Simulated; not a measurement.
# SeRh2Ge2, a composed functional: a self-consistent calculation at fixed positions

Program: an electronic-structure code (development build), plane waves with its own PAW datasets. The cell is a known structure type with other elements put in, at an estimated volume. It was generated, and needn't be a real material.

## Input

Lengths are in Å, energies in eV and positions fractional. Keys for the starting density, mixing and convergence are left out.

```yaml
crystal:
  lattice:
    - [0.0, 4.08936123, 0.0]
    - [4.08936123, 0.0, 0.0]
    - [2.04468062, 2.04468062, -5.10210157]
  atoms:
    - { symbol: Se, position: [0.0, 0.0, 0.0], spin: 0.0 }
    - { symbol: Rh, position: [0.75, 0.25, 0.5], spin: 1.0 }
    - { symbol: Rh, position: [0.25, 0.75, 0.5], spin: 1.0 }
    - { symbol: Ge, position: [0.3755, 0.3755, 0.249], spin: 0.0 }
    - { symbol: Ge, position: [0.6245, 0.6245, 0.751], spin: 0.0 }
kpoints:
  mp_grid: { grid: [3, 3, 2], shift: [0, 0, 0] }
magnetization:
  spin_polarized: true
scf:
  occupations: { method: cold, width: 0.0233 }
hamiltonian:
  pseudopotentials: { kind: paw }
  xc: { exchange: pbe, correlation: pbe, exx: { coeff: 0.123 } }
basis:
  ecutwfc: 420
```

## Result

The hybrid ran on the mesh above. Its free energy and density were then corrected to a 5×5×4 mesh, by adding the change that a PBE run showed between the two meshes.

- Free energy: -26868.2173 eV per cell, -5373.6435 eV per atom (its zero depends on the PAW datasets)
- Valence electrons: 78
- k-points at the start of the run: 8
- Spin: collinear
- Total spin moment of the cell: about 0.0 μB

Electrons near each atom are the smooth valence density's integral over a sphere (radii in Å: Se 1.40, Rh 1.40, Ge 1.40). The spheres may overlap, only waves up to 11 Å⁻¹ are summed, and the values aren't ionic charges. The spin moments are the program's own, from other spheres that don't overlap.

| Atom | Electrons | Spin moment, μB |
|---|---|---|
| Se 1 | 14.78 | 0.14 |
| Rh 2 | 16.49 | 0.09 |
| Rh 3 | 16.49 | 0.09 |
| Ge 4 | 13.33 | 0.02 |
| Ge 5 | 13.33 | 0.02 |

Long-wave Fourier components of the smooth valence density, as its integral over the cell times exp(-iG·r), in electrons:

| h k l | d, Å | Re | Im |
|---|---|---|---|
| 0 0 1 | 5.102 | -14.7 | 0.00 |
| 0 1 0 | 3.796 | -3.05 | 0.00 |
| 1 0 0 | 3.796 | -3.05 | 0.00 |
| 0 1 1 | 3.796 | -3.05 | 0.00 |
| 1 0 1 | 3.796 | -3.05 | 0.00 |
| 1 -1 0 | 2.892 | 8.58 | 0.00 |
| 1 1 1 | 2.892 | 8.58 | 0.00 |
| 0 1 -1 | 2.615 | 22.3 | 0.00 |
| 1 0 -1 | 2.615 | 22.3 | 0.00 |
| 0 1 2 | 2.615 | 22.3 | 0.00 |
| 1 0 2 | 2.615 | 22.3 | 0.00 |
| 0 0 2 | 2.551 | 10.8 | 0.00 |
| 1 1 0 | 2.516 | 27.7 | 0.00 |
| 1 -1 1 | 2.516 | 27.7 | 0.00 |

This state isn't known to be the ground state.
